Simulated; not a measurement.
# Ni7, r2SCAN: a self-consistent calculation at fixed positions

Program: an electronic-structure code (development build), plane waves with its own PAW datasets. The cell is a crystal's, with a point defect. It was generated, and needn't be a real material.

## Input

Lengths are in Å, energies in eV and positions fractional. Keys for the starting density, mixing and convergence are left out.

```yaml
crystal:
  lattice:
    - [5.098897, -0.072878, 0.009677]
    - [-2.612563, 4.505097, -0.044612]
    - [0.00764, -0.036259, 3.9057]
  atoms:
    - { symbol: Ni, position: [0.168307, 0.331507, 0.236388] }
    - { symbol: Ni, position: [0.162605, 0.845465, 0.242581] }
    - { symbol: Ni, position: [0.655995, 0.324862, 0.231969] }
    - { symbol: Ni, position: [0.650943, 0.832012, 0.256026] }
    - { symbol: Ni, position: [0.35089, 0.180102, 0.747487] }
    - { symbol: Ni, position: [0.315995, 0.654797, 0.74113] }
    - { symbol: Ni, position: [0.836577, 0.1816, 0.761048] }
kpoints:
  mp_grid: { grid: [4, 4, 5], shift: [0.5, 0.5, 0.5] }
magnetization:
  spin_polarized: false
scf:
  occupations: { method: fermi_dirac }
  lower_state_search: "off"
hamiltonian:
  pseudopotentials: { kind: paw }
  xc: r2scan
basis:
  ecutwfc: 500
```

## Result

- Free energy: -40914.1147 eV per cell, -5844.8735 eV per atom (its zero depends on the PAW datasets)
- Energy extrapolated to zero smearing: -40913.8287 eV per cell
- Valence electrons: 126
- k-points at the start of the run: 40
- Spin: not polarised

Electrons near each atom are the smooth valence density's integral over a sphere (radii in Å: Ni 1.38). The spheres may overlap, only waves up to 11 Å⁻¹ are summed, and the values aren't ionic charges.

| Atom | Electrons |
|---|---|
| Ni 1 | 17.95 |
| Ni 2 | 17.66 |
| Ni 3 | 17.75 |
| Ni 4 | 17.66 |
| Ni 5 | 17.78 |
| Ni 6 | 17.74 |
| Ni 7 | 17.77 |

Long-wave Fourier components of the smooth valence density, as its integral over the cell times exp(-iG·r), in electrons:

| h k l | d, Å | Re | Im |
|---|---|---|---|
| 1 -1 0 | 4.482 | -8.99 | 12.1 |
| 0 1 0 | 4.467 | 6.15 | -16.6 |
| 1 0 0 | 4.374 | -9.43 | -14.8 |
| 0 0 1 | 3.905 | 3.11 | -14.9 |
| 0 1 -1 | 2.967 | -12.9 | -5.71 |
| 1 -1 1 | 2.962 | -11.8 | -9.87 |
| 1 -1 -1 | 2.927 | 10.0 | 7.69 |
| 1 0 -1 | 2.922 | -9.20 | 5.65 |
| 0 1 1 | 2.914 | 11.9 | -1.48 |
| 1 0 1 | 2.905 | 11.7 | -3.69 |
| 1 -2 0 | 2.604 | 12.9 | -3.18 |
| 2 -1 0 | 2.549 | -12.1 | -0.50 |
| 1 1 0 | 2.540 | 12.3 | 2.77 |
| 2 -2 0 | 2.241 | -41.7 | 6.60 |

This state isn't known to be the ground state.
